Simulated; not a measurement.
# Sr4Cd2Sb4, a composed functional: a self-consistent calculation at fixed positions

Program: an electronic-structure code (development build), plane waves with its own PAW datasets. The cell is a known structure type with other elements put in, at an estimated volume. It was generated, and needn't be a real material.

## Input

Lengths are in Å, energies in eV and positions fractional. Keys for the starting density, mixing and convergence are left out.

```yaml
crystal:
  lattice:
    - [4.631579, 0.0, 0.0]
    - [2.315789, -8.80499, 0.0]
    - [0.0, 0.0, -7.905426]
  atoms:
    - { symbol: Sr, position: [0.29708, 0.40584, 0.39476] }
    - { symbol: Sr, position: [0.70292, 0.59416, 0.89476] }
    - { symbol: Sr, position: [0.46603, 0.06794, 0.73448] }
    - { symbol: Sr, position: [0.53397, 0.93206, 0.23448] }
    - { symbol: Cd, position: [0.09575, 0.8085, 0.57788] }
    - { symbol: Cd, position: [0.90425, 0.1915, 0.07788] }
    - { symbol: Sb, position: [0.06294, 0.87412, 0.94128] }
    - { symbol: Sb, position: [0.93706, 0.12588, 0.44128] }
    - { symbol: Sb, position: [0.32509, 0.34982, 0.98596] }
    - { symbol: Sb, position: [0.67491, 0.65018, 0.48596] }
kpoints:
  mp_grid: { grid: [4, 2, 3], shift: [0.5, 0.5, 0.5] }
magnetization:
  spin_polarized: false
scf:
  occupations: { method: fermi_dirac }
  lower_state_search: "off"
hamiltonian:
  pseudopotentials: { kind: paw }
  xc:
    exchange: { pbe: { weight: 1.0, kappa: 1.133, mu: 0.1593 } }
    correlation: lda
basis:
  ecutwfc: 420
```

## Result

- Free energy: -56713.4015 eV per cell, -5671.3402 eV per atom (its zero depends on the PAW datasets)
- Energy extrapolated to zero smearing: -56713.4014 eV per cell
- Valence electrons: 140
- k-points at the start of the run: 8
- Spin: not polarised

Electrons near each atom are the smooth valence density's integral over a sphere (radii in Å: Sr 1.40, Cd 1.40, Sb 1.40). The spheres may overlap, only waves up to 11 Å⁻¹ are summed, and the values aren't ionic charges.

| Atom | Electrons |
|---|---|
| Sr 1 | 8.04 |
| Sr 2 | 8.04 |
| Sr 3 | 8.08 |
| Sr 4 | 8.08 |
| Cd 5 | 18.82 |
| Cd 6 | 18.82 |
| Sb 7 | 13.30 |
| Sb 8 | 13.30 |
| Sb 9 | 13.32 |
| Sb 10 | 13.32 |

Long-wave Fourier components of the smooth valence density, as its integral over the cell times exp(-iG·r), in electrons:

| h k l | d, Å | Re | Im |
|---|---|---|---|
| 0 1 0 | 8.805 | 18.3 | 0.00 |
| 0 1 1 | 5.882 | -19.3 | -25.5 |
| 0 1 -1 | 5.882 | 19.3 | -25.5 |
| 1 0 0 | 4.479 | 21.2 | 0.00 |
| 1 1 0 | 4.479 | 21.2 | 0.00 |
| 0 2 0 | 4.402 | -18.1 | 0.00 |
| 0 0 2 | 3.953 | 46.3 | 2.02 |
| 1 0 1 | 3.897 | 8.46 | -2.32 |
| 1 0 -1 | 3.897 | -8.46 | -2.32 |
| 1 1 1 | 3.897 | -8.46 | 2.32 |
| 1 1 -1 | 3.897 | 8.46 | 2.32 |
| 0 2 1 | 3.846 | -3.70 | 14.4 |
| 0 2 -1 | 3.846 | 3.70 | 14.4 |
| 1 2 0 | 3.636 | 20.9 | 0.00 |

This state isn't known to be the ground state.
